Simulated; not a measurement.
# TbGe2Ga2, a composed functional: a self-consistent calculation at fixed positions

Program: an electronic-structure code (development build), plane waves with its own PAW datasets. The cell is a known structure type with other elements put in, at an estimated volume. It was generated, and needn't be a real material.

## Input

Lengths are in Å, energies in eV and positions fractional. Keys for the starting density, mixing and convergence are left out.

```yaml
crystal:
  lattice:
    - [0.0, 4.18937786, 0.0]
    - [4.18937786, 0.0, 0.0]
    - [2.09468893, 2.09468893, -5.31647669]
  atoms:
    - { symbol: Tb, position: [0.0, 0.0, 0.0] }
    - { symbol: Ge, position: [0.3725, 0.3725, 0.255] }
    - { symbol: Ge, position: [0.6275, 0.6275, 0.745] }
    - { symbol: Ga, position: [0.75, 0.25, 0.5] }
    - { symbol: Ga, position: [0.25, 0.75, 0.5] }
kpoints:
  mp_grid: { grid: [5, 5, 4], shift: [0.0, 0.0, 0.5] }
magnetization:
  spin_polarized: false
scf:
  occupations: { method: fermi_dirac }
  lower_state_search: "off"
hamiltonian:
  pseudopotentials: { kind: paw }
  xc: { exchange: { rpw86: 0.69, rpbe: 0.31 }, correlation: pbe }
basis:
  ecutwfc: 420
```

## Result

- Free energy: -26235.2077 eV per cell, -5247.0415 eV per atom (its zero depends on the PAW datasets)
- Energy extrapolated to zero smearing: -26234.8488 eV per cell
- Valence electrons: 73
- k-points at the start of the run: 30
- Spin: not polarised

Electrons near each atom are the smooth valence density's integral over a sphere (radii in Å: Tb 1.40, Ge 1.40, Ga 1.40). The spheres may overlap, only waves up to 11 Å⁻¹ are summed, and the values aren't ionic charges.

| Atom | Electrons |
|---|---|
| Tb 1 | 16.82 |
| Ge 2 | 13.28 |
| Ge 3 | 13.28 |
| Ga 4 | 12.36 |
| Ga 5 | 12.36 |

Long-wave Fourier components of the smooth valence density, as its integral over the cell times exp(-iG·r), in electrons:

| h k l | d, Å | Re | Im |
|---|---|---|---|
| 0 0 1 | 5.316 | -7.69 | 0.00 |
| 0 1 0 | 3.898 | -1.59 | 0.00 |
| 0 1 1 | 3.898 | -1.59 | 0.00 |
| 1 0 0 | 3.898 | -1.59 | 0.00 |
| 1 0 1 | 3.898 | -1.59 | 0.00 |
| 1 1 1 | 2.962 | 12.7 | 0.00 |
| 1 -1 0 | 2.962 | 12.7 | 0.00 |
| 0 1 2 | 2.706 | 24.2 | 0.00 |
| 0 1 -1 | 2.706 | 24.2 | 0.00 |
| 1 0 2 | 2.706 | 24.2 | 0.00 |
| 1 0 -1 | 2.706 | 24.2 | 0.00 |
| 0 0 2 | 2.658 | 9.45 | 0.00 |
| 1 1 0 | 2.588 | 26.4 | 0.00 |
| 1 1 2 | 2.588 | 26.4 | 0.00 |

This state isn't known to be the ground state.
